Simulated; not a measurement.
# Ni2SnV, BLYP +U: a self-consistent calculation at fixed positions

Program: an electronic-structure code (development build), plane waves with its own PAW datasets. The cell is a slab in vacuum. It was generated, and needn't be a real material.

## Input

Lengths are in Å, energies in eV and positions fractional. Keys for the starting density, mixing and convergence are left out.

```yaml
crystal:
  lattice:
    - [4.180898, 0.0, 0.0]
    - [2.056789, 3.618955, 0.0]
    - [0.0, 0.0, 19.6703749]
  atoms:
    - { symbol: Ni, position: [0.565362, 0.511917, 0.56787809] }
    - { symbol: Ni, position: [0.881822, 0.900631, 0.49092001] }
    - { symbol: Sn, position: [0.244741, 0.194421, 0.52816936] }
    - { symbol: V, position: [0.583667, 0.501803, 0.43212191] }
kpoints:
  mp_grid: { grid: [5, 5, 1], shift: [0.0, 0.5, 0.0] }
magnetization:
  spin_polarized: false
scf:
  occupations: { method: methfessel_paxton, width: 0.0477 }
  lower_state_search: "off"
hamiltonian:
  pseudopotentials: { kind: paw }
  xc: blyp
  hubbard:
    projectors: all-electron-ortho-atomic
    sites:
      - { species: Ni, l: d, u_eff: 1.34 }
      - { species: V, l: d, u_eff: 6.23 }
efield:
  axis: 3
  dipole_correction: true
basis:
  ecutwfc: 420
```

## Result

- Free energy: -20647.8102 eV per cell, -5161.9525 eV per atom (its zero depends on the PAW datasets)
- Energy extrapolated to zero smearing: -20647.8098 eV per cell
- Valence electrons: 63
- k-points at the start of the run: 13
- Spin: not polarised

Electrons near each atom are the smooth valence density's integral over a sphere (radii in Å: Ni 1.38, Sn 1.40, V 1.40). The spheres may overlap, only waves up to 11 Å⁻¹ are summed, and the values aren't ionic charges.

| Atom | Electrons |
|---|---|
| Ni 1 | 17.57 |
| Ni 2 | 17.82 |
| Sn 3 | 12.58 |
| V 4 | 11.83 |

Eigenvalues of the Hubbard occupation matrices (for one spin):

- Ni 1 3d: 0.88 0.89 0.92 0.94 0.94
- Ni 2 3d: 0.88 0.89 0.91 0.92 0.93
- V 4 3d: 0.03 0.03 0.04 0.90 0.92

Long-wave Fourier components of the smooth valence density, as its integral over the cell times exp(-iG·r), in electrons:

| h k l | d, Å | Re | Im |
|---|---|---|---|
| 0 0 1 | 19.670 | -59.3 | 3.52 |
| 0 0 2 | 9.835 | 49.3 | -6.45 |
| 0 0 3 | 6.557 | -35.4 | 8.32 |
| 0 0 4 | 4.918 | 20.6 | -8.81 |
| 0 0 5 | 3.934 | -7.63 | 7.89 |
| 1 0 0 | 3.635 | -10.4 | 11.2 |
| 0 1 0 | 3.619 | -8.75 | 0.94 |
| 1 1 0 | 3.606 | 15.3 | -0.64 |
| 1 0 1 | 3.574 | 10.1 | -13.2 |
| 1 0 -1 | 3.574 | 6.78 | -7.52 |
| 0 1 1 | 3.559 | 8.24 | -3.38 |
| 0 1 -1 | 3.559 | 5.11 | 1.36 |
| 1 1 1 | 3.547 | -11.3 | 0.00 |
| 1 1 -1 | 3.547 | -15.8 | -0.88 |

This state isn't known to be the ground state.
